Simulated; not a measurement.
# YHg, a composed functional: a self-consistent calculation at fixed positions

Program: an electronic-structure code (development build), plane waves with its own PAW datasets. The cell is a known structure type with other elements put in, then strained and with its atoms displaced. It was generated, and needn't be a real material.

## Input

Lengths are in Å, energies in eV and positions fractional. Keys for the starting density, mixing and convergence are left out.

```yaml
crystal:
  lattice:
    - [3.734583, -0.053011, -0.054457]
    - [-0.053011, 3.897864, -0.047456]
    - [-0.054457, -0.047456, 3.70055]
  atoms:
    - { symbol: "Y", position: [0.514863, 0.529846, 0.546768] }
    - { symbol: Hg, position: [0.874113, 0.015836, 0.978316] }
kpoints:
  mp_grid: { grid: [5, 5, 5], shift: [0.0, 0.5, 0.0] }
magnetization:
  spin_polarized: false
scf:
  occupations: { method: fermi_dirac, width: 0.012 }
  lower_state_search: "off"
hamiltonian:
  pseudopotentials: { kind: paw }
  xc: { exchange: r2scan, correlation: pbesol }
basis:
  ecutwfc: 500
```

## Result

- Free energy: -17709.2159 eV per cell, -8854.6079 eV per atom (its zero depends on the PAW datasets)
- Energy extrapolated to zero smearing: -17709.2154 eV per cell
- Valence electrons: 31
- k-points at the start of the run: 63
- Spin: not polarised

Electrons near each atom are the smooth valence density's integral over a sphere (radii in Å: Y 1.40, Hg 1.40). The spheres may overlap, only waves up to 11 Å⁻¹ are summed, and the values aren't ionic charges.

| Atom | Electrons |
|---|---|
| Y 1 | 8.81 |
| Hg 2 | 18.75 |

Long-wave Fourier components of the smooth valence density, as its integral over the cell times exp(-iG·r), in electrons:

| h k l | d, Å | Re | Im |
|---|---|---|---|
| 0 1 0 | 3.896 | 8.32 | -0.22 |
| 1 0 0 | 3.732 | 3.89 | 11.1 |
| 0 0 1 | 3.699 | 8.32 | 3.87 |
| 1 -1 0 | 2.734 | 11.8 | 9.35 |
| 0 1 -1 | 2.717 | 15.6 | -2.18 |
| 1 0 -1 | 2.667 | 13.3 | 7.71 |
| 1 1 0 | 2.658 | 12.8 | 5.90 |
| 0 1 1 | 2.649 | 15.0 | -1.62 |
| 1 0 1 | 2.589 | 10.4 | 7.08 |
| 1 -1 -1 | 2.203 | 3.23 | 4.74 |
| 1 1 -1 | 2.199 | 4.02 | 4.62 |
| 1 -1 1 | 2.195 | 1.11 | 8.22 |
| 1 1 1 | 2.120 | 2.87 | 7.95 |
| 0 2 0 | 1.948 | 9.77 | -2.44 |

This state isn't known to be the ground state.
